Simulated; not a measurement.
# Sr2GaTaO6, RPBE: a self-consistent calculation at fixed positions

Program: an electronic-structure code (development build), plane waves with its own PAW datasets. The cell is a slab in vacuum. It was generated, and needn't be a real material.

## Input

Lengths are in Å, energies in eV and positions fractional. Keys for the starting density, mixing and convergence are left out.

```yaml
crystal:
  lattice:
    - [5.424896, 0.0, 0.0]
    - [2.871896, -4.61089, 0.0]
    - [0.0, 0.0, 20.44227784]
  atoms:
    - { symbol: Sr, position: [0.539294, 0.524692, 0.52985623] }
    - { symbol: Sr, position: [0.204936, 0.208079, 0.41906987] }
    - { symbol: Ga, position: [0.874143, 0.872308, 0.47639369] }
    - { symbol: Ta, position: [0.190145, 0.194201, 0.58419507] }
    - { symbol: O, position: [0.703229, 0.201473, 0.41954886] }
    - { symbol: O, position: [0.025615, 0.534785, 0.53087607] }
    - { symbol: O, position: [0.055609, 0.02692, 0.52582126] }
    - { symbol: O, position: [0.552736, 0.037045, 0.53446615] }
    - { symbol: O, position: [0.680703, 0.716805, 0.42341095] }
    - { symbol: O, position: [0.177161, 0.696981, 0.41580494] }
kpoints:
  mp_grid: { grid: [4, 4, 1], shift: [0.5, 0.0, 0.0] }
magnetization:
  spin_polarized: false
scf:
  occupations: { method: gaussian, width: 0.1363 }
  lower_state_search: "off"
hamiltonian:
  pseudopotentials: { kind: paw }
  xc: rpbe
efield:
  axis: 3
  dipole_correction: true
basis:
  ecutwfc: 420
```

## Result

- Free energy: -24249.8580 eV per cell, -2424.9858 eV per atom (its zero depends on the PAW datasets)
- Energy extrapolated to zero smearing: -24249.8197 eV per cell
- Valence electrons: 82
- k-points at the start of the run: 8
- Spin: not polarised

Electrons near each atom are the smooth valence density's integral over a sphere (radii in Å: Sr 1.40, Ga 1.40, Ta 1.40, O 0.95). The spheres may overlap, only waves up to 11 Å⁻¹ are summed, and the values aren't ionic charges.

| Atom | Electrons |
|---|---|
| Sr 1 | 8.10 |
| Sr 2 | 8.03 |
| Ga 3 | 13.61 |
| Ta 4 | 11.63 |
| O 5 | 5.51 |
| O 6 | 5.76 |
| O 7 | 5.81 |
| O 8 | 5.73 |
| O 9 | 5.51 |
| O 10 | 5.51 |

Long-wave Fourier components of the smooth valence density, as its integral over the cell times exp(-iG·r), in electrons:

| h k l | d, Å | Re | Im |
|---|---|---|---|
| 0 0 1 | 20.442 | -75.1 | -3.75 |
| 0 0 2 | 10.221 | 56.7 | 6.25 |
| 0 0 3 | 6.814 | -33.1 | -6.28 |
| 0 0 4 | 5.111 | 10.9 | 3.24 |
| 1 1 0 | 4.746 | -7.63 | 4.18 |
| 1 1 1 | 4.623 | 11.4 | -7.69 |
| 1 1 -1 | 4.623 | 1.57 | -2.02 |
| 0 1 0 | 4.611 | 9.63 | -2.03 |
| 1 0 0 | 4.605 | 10.0 | -1.29 |
| 0 1 1 | 4.498 | -4.14 | 0.78 |
| 0 1 -1 | 4.498 | -14.0 | 0.66 |
| 1 0 1 | 4.492 | -4.93 | -0.13 |
| 1 0 -1 | 4.492 | -13.8 | 0.03 |
| 1 1 2 | 4.305 | -11.8 | 11.1 |

This state isn't known to be the ground state.
